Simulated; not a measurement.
# Cl2O2Mn2, PBE +U: a self-consistent calculation at fixed positions

Program: an electronic-structure code (development build), plane waves with its own PAW datasets. The cell is a known structure type with other elements put in, then strained and with its atoms displaced. It was generated, and needn't be a real material.

## Input

Lengths are in Å, energies in eV and positions fractional. Keys for the starting density, mixing and convergence are left out.

```yaml
crystal:
  lattice:
    - [3.624723, 0.001717, -0.033082]
    - [0.001717, 3.569262, -0.012179]
    - [-0.056074, -0.020643, 6.070779]
  atoms:
    - { symbol: Cl, position: [0.0001, 0.509252, 0.62811] }
    - { symbol: Cl, position: [0.497638, 0.001575, 0.361953] }
    - { symbol: O, position: [0.996812, 0.995958, 0.995072] }
    - { symbol: O, position: [0.512753, 0.489415, 0.001704] }
    - { symbol: Mn, position: [0.99138, 0.501028, 0.187347] }
    - { symbol: Mn, position: [0.479443, 0.002531, 0.808003] }
kpoints:
  mp_grid: { grid: [5, 5, 3], shift: [0.5, 0.5, 0.0] }
magnetization:
  spin_polarized: true
scf:
  occupations: { method: fermi_dirac }
hamiltonian:
  pseudopotentials: { kind: paw }
  xc: pbe
  hubbard:
    projectors: all-electron-ortho-atomic
    sites: [{ species: Mn, l: d, u_eff: 6.14 }]
basis:
  ecutwfc: 420
```

## Result

- Free energy: -11088.0790 eV per cell, -1848.0132 eV per atom (its zero depends on the PAW datasets)
- Energy extrapolated to zero smearing: -11088.0304 eV per cell
- Valence electrons: 56
- k-points at the start of the run: 38
- Spin: collinear
- Total spin moment of the cell: about 8.0 μB

Electrons near each atom are the smooth valence density's integral over a sphere (radii in Å: Cl 1.28, O 0.95, Mn 1.40). The spheres may overlap, only waves up to 11 Å⁻¹ are summed, and the values aren't ionic charges. The spin moments are the program's own, from other spheres that don't overlap.

| Atom | Electrons | Spin moment, μB |
|---|---|---|
| Cl 1 | 6.28 | -0.10 |
| Cl 2 | 6.28 | -0.11 |
| O 3 | 5.58 | -0.55 |
| O 4 | 5.58 | -0.55 |
| Mn 5 | 14.09 | 4.01 |
| Mn 6 | 14.06 | 4.07 |

Long-wave Fourier components of the smooth valence density, as its integral over the cell times exp(-iG·r), in electrons:

| h k l | d, Å | Re | Im |
|---|---|---|---|
| 0 0 1 | 6.070 | 13.1 | 0.01 |
| 1 0 0 | 3.624 | 0.09 | -0.43 |
| 0 1 0 | 3.569 | 0.01 | -0.10 |
| 1 0 -1 | 3.137 | -1.60 | 13.9 |
| 1 0 1 | 3.087 | 1.89 | -13.4 |
| 0 1 -1 | 3.086 | -0.14 | -14.4 |
| 0 1 1 | 3.068 | -0.08 | 13.7 |
| 0 0 2 | 3.035 | -6.72 | -0.30 |
| 1 1 0 | 2.544 | -15.9 | -1.22 |
| 1 -1 0 | 2.542 | -15.8 | -2.72 |
| 1 1 -1 | 2.361 | 3.47 | -0.61 |
| 1 -1 -1 | 2.351 | 3.11 | -1.23 |
| 1 0 -2 | 2.348 | -0.51 | 17.0 |
| 1 -1 1 | 2.338 | 4.52 | -0.93 |

This state isn't known to be the ground state.
